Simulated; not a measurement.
# Al11Mn4, PBE: a self-consistent calculation at fixed positions

Program: an electronic-structure code (development build), plane waves with its own PAW datasets. The cell is a slab in vacuum. It was generated, and needn't be a real material.

## Input

Lengths are in Å, energies in eV and positions fractional. Keys for the starting density, mixing and convergence are left out.

```yaml
crystal:
  lattice:
    - [5.080881, 0.0, 0.0]
    - [-1.943774, 8.826527, 0.0]
    - [0.0, 0.0, 14.178251]
  atoms:
    - { symbol: Al, position: [0.619012, 0.372157, 0.334883] }
    - { symbol: Al, position: [0.202228, 0.637787, 0.200098] }
    - { symbol: Al, position: [0.913156, 0.94951, 0.258776] }
    - { symbol: Al, position: [0.856222, 0.10023, 0.076648] }
    - { symbol: Al, position: [0.055356, 0.86208, 0.120242] }
    - { symbol: Mn, position: [0.819612, 0.382241, 0.155142] }
    - { symbol: Mn, position: [0.15515, 0.600079, 0.018409] }
    - { symbol: Al, position: [0.026742, 0.314729, 0.257125] }
    - { symbol: Al, position: [0.746529, 0.673386, 0.242623] }
    - { symbol: Al, position: [0.446357, 0.122213, 0.21175] }
    - { symbol: Al, position: [0.339864, 0.844505, 0.310652] }
    - { symbol: Mn, position: [0.364405, 0.124531, 0.036375] }
    - { symbol: Mn, position: [0.580494, 0.865469, 0.153123] }
    - { symbol: Al, position: [0.261706, 0.405249, 0.120662] }
    - { symbol: Al, position: [0.577305, 0.615042, 0.044126] }
kpoints:
  mp_grid: { grid: [4, 2, 1], shift: [0.5, 0.5, 0.0] }
magnetization:
  spin_polarized: false
scf:
  occupations: { method: fermi_dirac }
  lower_state_search: "off"
hamiltonian:
  pseudopotentials: { kind: paw }
  xc: pbe
basis:
  ecutwfc: 420
```

## Result

- Free energy: -21493.1201 eV per cell, -1432.8747 eV per atom (its zero depends on the PAW datasets)
- Energy extrapolated to zero smearing: -21492.7711 eV per cell
- Valence electrons: 93
- k-points at the start of the run: 4
- Spin: not polarised

Electrons near each atom are the smooth valence density's integral over a sphere (radii in Å: Al 1.40, Mn 1.40). The spheres may overlap, only waves up to 11 Å⁻¹ are summed, and the values aren't ionic charges.

| Atom | Electrons |
|---|---|
| Al 1 | 1.85 |
| Al 2 | 2.46 |
| Al 3 | 2.40 |
| Al 4 | 2.09 |
| Al 5 | 2.39 |
| Mn 6 | 14.81 |
| Mn 7 | 14.41 |
| Al 8 | 2.76 |
| Al 9 | 2.23 |
| Al 10 | 2.04 |
| Al 11 | 2.06 |
| Mn 12 | 14.16 |
| Mn 13 | 14.89 |
| Al 14 | 2.57 |
| Al 15 | 2.28 |

Long-wave Fourier components of the smooth valence density, as the integral over the cell of the density times exp(-iG·r), in electrons:

| h k l | d, Å | Re | Im |
|---|---|---|---|
| 0 0 1 | 14.178 | 53.7 | -53.9 |
| 0 1 0 | 8.826 | -2.75 | 1.23 |
| 0 1 1 | 7.493 | -1.49 | 0.04 |
| 0 1 -1 | 7.493 | -2.96 | 0.65 |
| 0 0 2 | 7.089 | 6.30 | -41.9 |
| 0 1 2 | 5.527 | -2.92 | -2.60 |
| 0 1 -2 | 5.527 | -1.70 | -0.35 |
| 1 0 0 | 4.962 | -6.17 | -2.69 |
| 1 -1 0 | 4.787 | -23.8 | -0.11 |
| 0 0 3 | 4.726 | -3.35 | -16.5 |
| 1 0 1 | 4.684 | 6.86 | -5.41 |
| 1 0 -1 | 4.684 | -13.8 | -14.5 |
| 1 -1 1 | 4.536 | -13.3 | 11.3 |
| 1 -1 -1 | 4.536 | -20.1 | -14.1 |

This state isn't known to be the ground state. Spin polarisation was switched off, and a magnetic state may lie much lower.
